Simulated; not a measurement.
# I3Te4Br, r2SCAN: a self-consistent calculation at fixed positions

Program: an electronic-structure code (development build), plane waves with its own PAW datasets. The cell is a crystal's, with a point defect. It was generated, and needn't be a real material.

## Input

Lengths are in Å, energies in eV and positions fractional. Keys for the starting density, mixing and convergence are left out.

```yaml
crystal:
  lattice:
    - [0.066675, 4.004347, -0.004409]
    - [7.27954, -1.879546, 0.124379]
    - [-0.391758, 2.007517, -9.360034]
  atoms:
    - { symbol: I, position: [0.644279, 0.099442, 0.829226] }
    - { symbol: I, position: [0.323264, 0.868851, 0.186332] }
    - { symbol: Te, position: [0.91442, 0.658276, 0.836546] }
    - { symbol: Te, position: [0.077801, 0.278064, 0.149139] }
    - { symbol: I, position: [0.141639, 0.800794, 0.555821] }
    - { symbol: Br, position: [0.919861, 0.25134, 0.426539] }
    - { symbol: Te, position: [0.303479, 0.418084, 0.828545] }
    - { symbol: Te, position: [0.721045, 0.5936, 0.208827] }
kpoints:
  mp_grid: { grid: [5, 3, 2], shift: [0.0, 0.5, 0.5] }
magnetization:
  spin_polarized: false
scf:
  occupations: { method: methfessel_paxton, width: 0.0372 }
  lower_state_search: "off"
hamiltonian:
  pseudopotentials: { kind: paw }
  xc: r2scan
total_charge: -1
basis:
  ecutwfc: 500
```

## Result

- Free energy: -53347.4915 eV per cell, -6668.4364 eV per atom (its zero depends on the PAW datasets)
- Energy extrapolated to zero smearing: -53347.4912 eV per cell
- Valence electrons: 123
- k-points at the start of the run: 15
- Spin: not polarised

Electrons near each atom are the smooth valence density's integral over a sphere (radii in Å: I 1.40, Te 1.40, Br 1.40). The spheres may overlap, only waves up to 11 Å⁻¹ are summed, and the values aren't ionic charges.

| Atom | Electrons |
|---|---|
| I 1 | 15.16 |
| I 2 | 15.16 |
| Te 3 | 14.18 |
| Te 4 | 14.01 |
| I 5 | 15.12 |
| Br 6 | 6.09 |
| Te 7 | 14.18 |
| Te 8 | 14.06 |

Long-wave Fourier components of the smooth valence density, as its integral over the cell times exp(-iG·r), in electrons:

| h k l | d, Å | Re | Im |
|---|---|---|---|
| 0 0 1 | 9.349 | 20.5 | 1.44 |
| 0 1 0 | 7.297 | -7.02 | 9.57 |
| 0 1 -1 | 5.934 | -11.2 | -10.3 |
| 0 1 1 | 5.586 | -5.59 | -11.9 |
| 0 0 2 | 4.675 | -30.2 | 0.21 |
| 0 1 -2 | 4.052 | -3.45 | 7.98 |
| 0 1 2 | 3.830 | 20.5 | -6.44 |
| 1 0 0 | 3.822 | 12.0 | -7.75 |
| 1 0 1 | 3.801 | -10.8 | 3.53 |
| 1 -1 1 | 3.764 | 8.26 | 4.40 |
| 1 -1 0 | 3.736 | -12.3 | -7.84 |
| 0 2 0 | 3.648 | -15.1 | 0.62 |
| 0 2 -1 | 3.473 | -2.70 | -15.7 |
| 0 2 1 | 3.329 | 19.4 | -0.60 |

This state isn't known to be the ground state.
